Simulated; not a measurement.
# Fe2O4Au2, PBE: a self-consistent calculation at fixed positions

Program: an electronic-structure code (development build), plane waves with its own PAW datasets. The cell is a known structure type with other elements put in, then strained and with its atoms displaced. It was generated, and needn't be a real material.

## Input

Lengths are in Å, energies in eV and positions fractional. Keys for the starting density, mixing and convergence are left out.

```yaml
crystal:
  lattice:
    - [1.486818, 2.505287, 0.021617]
    - [-1.526243, 2.528049, 0.03081]
    - [-0.037497, 0.123455, 12.694097]
  atoms:
    - { symbol: Fe, position: [0.003805, 0.932052, 0.005943] }
    - { symbol: Fe, position: [0.053966, 0.029659, 0.490243] }
    - { symbol: O, position: [0.270311, 0.40001, 0.076831] }
    - { symbol: O, position: [0.663952, 0.701465, 0.571315] }
    - { symbol: O, position: [0.292431, 0.354052, 0.420102] }
    - { symbol: O, position: [0.663542, 0.671385, 0.916469] }
    - { symbol: Au, position: [0.381554, 0.292926, 0.239936] }
    - { symbol: Au, position: [0.682731, 0.658698, 0.75508] }
kpoints:
  mp_grid: { grid: [7, 7, 2], shift: [0.0, 0.0, 0.0] }
magnetization:
  spin_polarized: false
scf:
  occupations: { method: fermi_dirac }
  lower_state_search: "off"
hamiltonian:
  pseudopotentials: { kind: paw }
  xc: pbe
basis:
  ecutwfc: 420
```

## Result

- Free energy: -37523.4642 eV per cell, -4690.4330 eV per atom (its zero depends on the PAW datasets)
- Energy extrapolated to zero smearing: -37523.3121 eV per cell
- Valence electrons: 94
- k-points at the start of the run: 50
- Spin: not polarised

Electrons near each atom are the smooth valence density's integral over a sphere (radii in Å: Fe 1.40, O 0.95, Au 1.40). The spheres may overlap, only waves up to 11 Å⁻¹ are summed, and the values aren't ionic charges.

| Atom | Electrons |
|---|---|
| Fe 1 | 16.87 |
| Fe 2 | 16.96 |
| O 3 | 5.78 |
| O 4 | 5.60 |
| O 5 | 5.73 |
| O 6 | 5.64 |
| Au 7 | 17.80 |
| Au 8 | 17.79 |

Long-wave Fourier components of the smooth valence density, as its integral over the cell times exp(-iG·r), in electrons:

| h k l | d, Å | Re | Im |
|---|---|---|---|
| 0 0 1 | 12.692 | 1.60 | -1.57 |
| 0 0 2 | 6.346 | 7.93 | 0.25 |
| 0 0 3 | 4.231 | -4.89 | -4.07 |
| 0 0 4 | 3.173 | 40.2 | 1.97 |
| 0 1 0 | 2.603 | 2.83 | 2.92 |
| 1 0 0 | 2.568 | 3.05 | -2.34 |
| 0 1 1 | 2.557 | -26.0 | 3.64 |
| 0 1 -1 | 2.542 | 21.2 | 8.62 |
| 0 0 5 | 2.538 | 4.32 | -4.52 |
| 1 0 1 | 2.519 | -21.8 | 3.79 |
| 1 1 0 | 2.516 | -0.29 | -0.35 |
| 1 0 -1 | 2.514 | 22.8 | 1.72 |
| 1 1 1 | 2.478 | 23.3 | 7.51 |
| 1 1 -1 | 2.459 | -20.9 | 11.1 |

This state isn't known to be the ground state.
